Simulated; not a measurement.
# B2SbRh3, r2SCAN: a self-consistent calculation at fixed positions

Program: an electronic-structure code (development build), plane waves with its own PAW datasets. The cell is a known structure type with other elements put in, at an estimated volume. It was generated, and needn't be a real material.

## Input

Lengths are in Å, energies in eV and positions fractional. Keys for the starting density, mixing and convergence are left out.

```yaml
crystal:
  lattice:
    - [5.328709, 0.0, 0.0]
    - [-2.664355, 4.614802, 0.0]
    - [0.0, 0.0, 3.06921]
  atoms:
    - { symbol: B, position: [0.3333, 0.6667, 0.0] }
    - { symbol: B, position: [0.6666, 0.3333, 0.0] }
    - { symbol: Sb, position: [0.0, 0.0, 0.0] }
    - { symbol: Rh, position: [0.5, 0.0, 0.5] }
    - { symbol: Rh, position: [0.5, 0.5, 0.5] }
    - { symbol: Rh, position: [0.0, 0.5, 0.5] }
kpoints:
  mp_grid: { grid: [4, 4, 6], shift: [0.0, 0.0, 0.5] }
magnetization:
  spin_polarized: false
scf:
  occupations: { method: fermi_dirac }
  lower_state_search: "off"
hamiltonian:
  pseudopotentials: { kind: paw }
  xc: r2scan
basis:
  ecutwfc: 500
```

## Result

- Free energy: -26058.4266 eV per cell, -4343.0711 eV per atom (its zero depends on the PAW datasets)
- Energy extrapolated to zero smearing: -26058.3850 eV per cell
- Valence electrons: 72
- k-points at the start of the run: 21
- Spin: not polarised

Electrons near each atom are the smooth valence density's integral over a sphere (radii in Å: B 1.15, Sb 1.40, Rh 1.40). The spheres may overlap, only waves up to 11 Å⁻¹ are summed, and the values aren't ionic charges.

| Atom | Electrons |
|---|---|
| B 1 | 3.09 |
| B 2 | 3.09 |
| Sb 3 | 12.99 |
| Rh 4 | 16.77 |
| Rh 5 | 16.77 |
| Rh 6 | 16.77 |

Long-wave Fourier components of the smooth valence density, as its integral over the cell times exp(-iG·r), in electrons:

| h k l | d, Å | Re | Im |
|---|---|---|---|
| 0 1 0 | 4.615 | -4.35 | 0.00 |
| 1 -1 0 | 4.615 | -4.35 | 0.00 |
| 1 0 0 | 4.615 | -4.35 | 0.00 |
| 0 0 1 | 3.069 | -21.1 | 0.00 |
| 1 -2 0 | 2.664 | 0.45 | 0.00 |
| 1 1 0 | 2.664 | 0.45 | 0.00 |
| 2 -1 0 | 2.664 | 0.44 | 0.00 |
| 0 1 1 | 2.556 | 15.8 | 0.00 |
| 0 1 -1 | 2.556 | 15.8 | 0.00 |
| 1 0 1 | 2.556 | 15.8 | 0.00 |
| 1 0 -1 | 2.556 | 15.8 | 0.00 |
| 1 -1 1 | 2.556 | 15.8 | 0.00 |
| 1 -1 -1 | 2.556 | 15.8 | 0.00 |
| 0 2 0 | 2.307 | 30.6 | 0.00 |

This state isn't known to be the ground state.
